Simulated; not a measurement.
# F8Sc2Hg2, PBE: a self-consistent calculation at fixed positions

Program: an electronic-structure code (development build), plane waves with its own PAW datasets. The cell is a known structure type with other elements put in, then strained and with its atoms displaced. It was generated, and needn't be a real material.

## Input

Lengths are in Å, energies in eV and positions fractional. Keys for the starting density, mixing and convergence are left out.

```yaml
crystal:
  lattice:
    - [0.054091, 6.514795, 0.000178]
    - [5.962775, -3.207005, -0.035311]
    - [2.103781, 0.017308, -5.193479]
  atoms:
    - { symbol: F, position: [0.20337, 0.202447, 0.965426] }
    - { symbol: F, position: [0.993396, 0.797496, 0.529836] }
    - { symbol: F, position: [0.792193, 0.785917, 0.027365] }
    - { symbol: F, position: [0.002263, 0.204758, 0.463059] }
    - { symbol: F, position: [0.467843, 0.229805, 0.536427] }
    - { symbol: F, position: [0.257385, 0.775639, 0.955511] }
    - { symbol: F, position: [0.49314, 0.768944, 0.474757] }
    - { symbol: F, position: [0.762713, 0.236811, 0.044998] }
    - { symbol: Sc, position: [0.191989, 0.994907, 0.750629] }
    - { symbol: Sc, position: [0.810279, 0.007555, 0.255961] }
    - { symbol: Hg, position: [0.491011, 0.484377, 0.008376] }
    - { symbol: Hg, position: [0.009136, 0.509527, 0.486275] }
kpoints:
  mp_grid: { grid: [3, 3, 4], shift: [0.5, 0.0, 0.5] }
magnetization:
  spin_polarized: false
scf:
  occupations: { method: fermi_dirac }
  lower_state_search: "off"
hamiltonian:
  pseudopotentials: { kind: paw }
  xc: pbe
basis:
  ecutwfc: 420
```

## Result

- Free energy: -38374.3145 eV per cell, -3197.8595 eV per atom (its zero depends on the PAW datasets)
- Energy extrapolated to zero smearing: -38374.2525 eV per cell
- Valence electrons: 118
- k-points at the start of the run: 18
- Spin: not polarised

Electrons near each atom are the smooth valence density's integral over a sphere (radii in Å: F 0.96, Sc 1.40, Hg 1.40). The spheres may overlap, only waves up to 11 Å⁻¹ are summed, and the values aren't ionic charges.

| Atom | Electrons |
|---|---|
| F 1 | 6.73 |
| F 2 | 6.73 |
| F 3 | 6.70 |
| F 4 | 6.74 |
| F 5 | 6.73 |
| F 6 | 6.74 |
| F 7 | 6.67 |
| F 8 | 6.74 |
| Sc 9 | 10.57 |
| Sc 10 | 10.21 |
| Hg 11 | 18.55 |
| Hg 12 | 18.56 |

Long-wave Fourier components of the smooth valence density, as its integral over the cell times exp(-iG·r), in electrons:

| h k l | d, Å | Re | Im |
|---|---|---|---|
| 1 0 0 | 5.654 | 10.3 | -3.41 |
| 1 -1 0 | 5.577 | 9.26 | -0.72 |
| 0 1 0 | 5.538 | -6.17 | -0.69 |
| 0 0 1 | 5.181 | -0.54 | -1.86 |
| 0 1 1 | 4.805 | -2.55 | 0.05 |
| 1 0 1 | 4.253 | -6.95 | -0.28 |
| 1 -1 -1 | 4.221 | 7.73 | -2.02 |
| 1 0 -1 | 3.496 | -42.9 | 2.36 |
| 1 -1 1 | 3.478 | 42.9 | 0.12 |
| 1 1 1 | 3.278 | 36.6 | -1.38 |
| 2 -1 0 | 3.257 | -31.8 | 0.71 |
| 1 1 0 | 3.234 | 7.51 | 1.55 |
| 1 -2 -1 | 3.233 | -37.8 | -0.97 |
| 0 1 -1 | 3.221 | 1.09 | -4.19 |

This state isn't known to be the ground state.
